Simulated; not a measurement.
# Si2O8Fe4, PBE +U: a self-consistent calculation at fixed positions

Program: an electronic-structure code (development build), plane waves with its own PAW datasets. The cell matches entry 1529934 of the Crystallography Open Database, at 1.043 times its volume per atom.

## Input

Lengths are in Å, energies in eV and positions fractional. Keys for the starting density, mixing and convergence are left out.

```yaml
crystal:
  lattice:
    - [0.0, 4.16402646, 4.16402646]
    - [4.16402646, 0.0, 4.16402646]
    - [4.16402646, 4.16402646, 0.0]
  atoms:
    - { symbol: Si, position: [0.125, 0.125, 0.125] }
    - { symbol: Si, position: [0.875, 0.875, 0.875] }
    - { symbol: O, position: [0.2409, 0.2409, 0.2409] }
    - { symbol: O, position: [0.2227, 0.7591, 0.7591] }
    - { symbol: O, position: [0.2409, 0.2409, 0.7773] }
    - { symbol: O, position: [0.7591, 0.2227, 0.7591] }
    - { symbol: O, position: [0.7773, 0.2409, 0.2409] }
    - { symbol: O, position: [0.7591, 0.7591, 0.7591] }
    - { symbol: O, position: [0.2409, 0.7773, 0.2409] }
    - { symbol: O, position: [0.7591, 0.7591, 0.2227] }
    - { symbol: Fe, position: [0.5, 0.5, 0.5] }
    - { symbol: Fe, position: [0.0, 0.5, 0.5] }
    - { symbol: Fe, position: [0.5, 0.5, 0.0] }
    - { symbol: Fe, position: [0.5, 0.0, 0.5] }
kpoints:
  mp_grid: { grid: [4, 4, 4], shift: [0.0, 0.0, 0.0] }
magnetization:
  spin_polarized: true
scf:
  occupations: { method: fermi_dirac }
hamiltonian:
  pseudopotentials: { kind: paw }
  xc: pbe
  hubbard:
    projectors: all-electron-ortho-atomic
    sites: [{ species: Fe, l: d, u_eff: 6.68 }]
basis:
  ecutwfc: 420
```

## Result

- Free energy: -23731.3072 eV per cell, -1695.0934 eV per atom (its zero depends on the PAW datasets)
- Energy extrapolated to zero smearing: -23731.3072 eV per cell
- Valence electrons: 120
- k-points at the start of the run: 36 (the crystal's symmetry wasn't imposed)
- Spin: collinear
- Total spin moment of the cell: about 0.0 μB

Electrons near each atom are the smooth valence density's integral over a sphere (radii in Å: Si 1.40, O 0.95, Fe 1.40). The spheres may overlap, only waves up to 11 Å⁻¹ are summed, and the values aren't ionic charges. The spin moments are the program's own, from other spheres that don't overlap.

| Atom | Electrons | Spin moment, μB |
|---|---|---|
| Si 1 | 6.47 | 0.00 |
| Si 2 | 6.47 | 0.00 |
| O 3 | 5.84 | 0.02 |
| O 4 | 5.84 | 0.02 |
| O 5 | 5.84 | -0.02 |
| O 6 | 5.84 | -0.02 |
| O 7 | 5.84 | 0.02 |
| O 8 | 5.84 | 0.02 |
| O 9 | 5.84 | -0.02 |
| O 10 | 5.84 | -0.02 |
| Fe 11 | 15.33 | -3.52 |
| Fe 12 | 15.33 | -3.52 |
| Fe 13 | 15.33 | 3.52 |
| Fe 14 | 15.33 | 3.52 |

Long-wave Fourier components of the smooth valence density, as its integral over the cell times exp(-iG·r), in electrons:

| h k l | d, Å | Re | Im |
|---|---|---|---|
| 0 0 1 | 4.808 | -20.4 | 0.00 |
| 0 1 0 | 4.808 | -20.4 | 0.00 |
| 1 0 0 | 4.808 | -20.4 | 0.00 |
| 1 1 1 | 4.808 | 20.4 | 0.00 |
| 0 1 -1 | 2.944 | 2.28 | 0.00 |
| 1 0 -1 | 2.944 | 2.30 | 0.00 |
| 1 1 2 | 2.944 | -2.30 | 0.00 |
| 1 2 1 | 2.944 | -2.30 | 0.00 |
| 1 -1 0 | 2.944 | 2.30 | 0.00 |
| 2 1 1 | 2.944 | -2.28 | 0.00 |
| 0 1 2 | 2.511 | -21.8 | 0.00 |
| 0 2 1 | 2.511 | -21.8 | 0.00 |
| 1 0 2 | 2.511 | -21.8 | 0.00 |
| 1 2 2 | 2.511 | -21.8 | 0.00 |

This state isn't known to be the ground state.
